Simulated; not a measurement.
# Ag2Se4Al2, a composed functional: a self-consistent calculation at fixed positions

Program: an electronic-structure code (development build), plane waves with its own PAW datasets. The cell is strained, with displaced atoms. It was generated, and needn't be a real material.

## Input

Lengths are in Å, energies in eV and positions fractional. Keys for the starting density, mixing and convergence are left out.

```yaml
crystal:
  lattice:
    - [-0.037546, 5.893424, 0.042824]
    - [5.877635, -0.037546, -0.154366]
    - [3.059352, 2.889293, -5.429259]
  atoms:
    - { symbol: Ag, position: [0.976535, 0.036579, 0.97092] }
    - { symbol: Ag, position: [0.77737, 0.267885, 0.475138] }
    - { symbol: Se, position: [0.401471, 0.434628, 0.711162] }
    - { symbol: Se, position: [0.587167, 0.167895, 0.233753] }
    - { symbol: Se, position: [0.879443, 0.880383, 0.743915] }
    - { symbol: Se, position: [0.117871, 0.640319, 0.264917] }
    - { symbol: Al, position: [0.483595, 0.497587, 0.00777] }
    - { symbol: Al, position: [0.277536, 0.757285, 0.495232] }
kpoints:
  mp_grid: { grid: [4, 4, 4], shift: [0.0, 0.0, 0.0] }
magnetization:
  spin_polarized: false
scf:
  occupations: { method: fermi_dirac }
  lower_state_search: "off"
hamiltonian:
  pseudopotentials: { kind: paw }
  xc: { exchange: { pbe: 0.87, slater: 0.13 }, correlation: vwn5 }
basis:
  ecutwfc: 420
```

## Result

- Free energy: -38302.1973 eV per cell, -4787.7747 eV per atom (its zero depends on the PAW datasets)
- Energy extrapolated to zero smearing: -38302.1972 eV per cell
- Valence electrons: 108
- k-points at the start of the run: 36
- Spin: not polarised

Electrons near each atom are the smooth valence density's integral over a sphere (radii in Å: Ag 1.40, Se 1.40, Al 1.40). The spheres may overlap, only waves up to 11 Å⁻¹ are summed, and the values aren't ionic charges.

| Atom | Electrons |
|---|---|
| Ag 1 | 18.16 |
| Ag 2 | 18.30 |
| Se 3 | 15.33 |
| Se 4 | 15.40 |
| Se 5 | 15.29 |
| Se 6 | 15.25 |
| Al 7 | 2.34 |
| Al 8 | 2.40 |

Long-wave Fourier components of the smooth valence density, as the integral over the cell of the density times exp(-iG·r), in electrons:

| h k l | d, Å | Re | Im |
|---|---|---|---|
| 0 0 1 | 5.368 | -3.87 | 0.03 |
| 0 1 1 | 5.268 | 12.8 | 12.6 |
| 1 0 0 | 5.196 | 14.3 | 16.1 |
| 1 0 1 | 5.135 | 10.1 | -5.61 |
| 0 1 0 | 5.042 | 7.96 | -15.7 |
| 1 -1 0 | 4.185 | 0.45 | 1.40 |
| 1 1 1 | 4.134 | 0.49 | 6.83 |
| 1 -1 -1 | 3.378 | 34.8 | -46.1 |
| 1 1 2 | 3.318 | 26.7 | -42.0 |
| 1 1 0 | 3.233 | 34.8 | 39.3 |
| 1 -1 1 | 3.228 | 13.0 | 50.8 |
| 0 1 2 | 3.129 | 12.4 | -11.3 |
| 1 0 -1 | 3.078 | 11.6 | -10.3 |
| 1 0 2 | 3.040 | 10.2 | 25.4 |

This state isn't known to be the ground state.
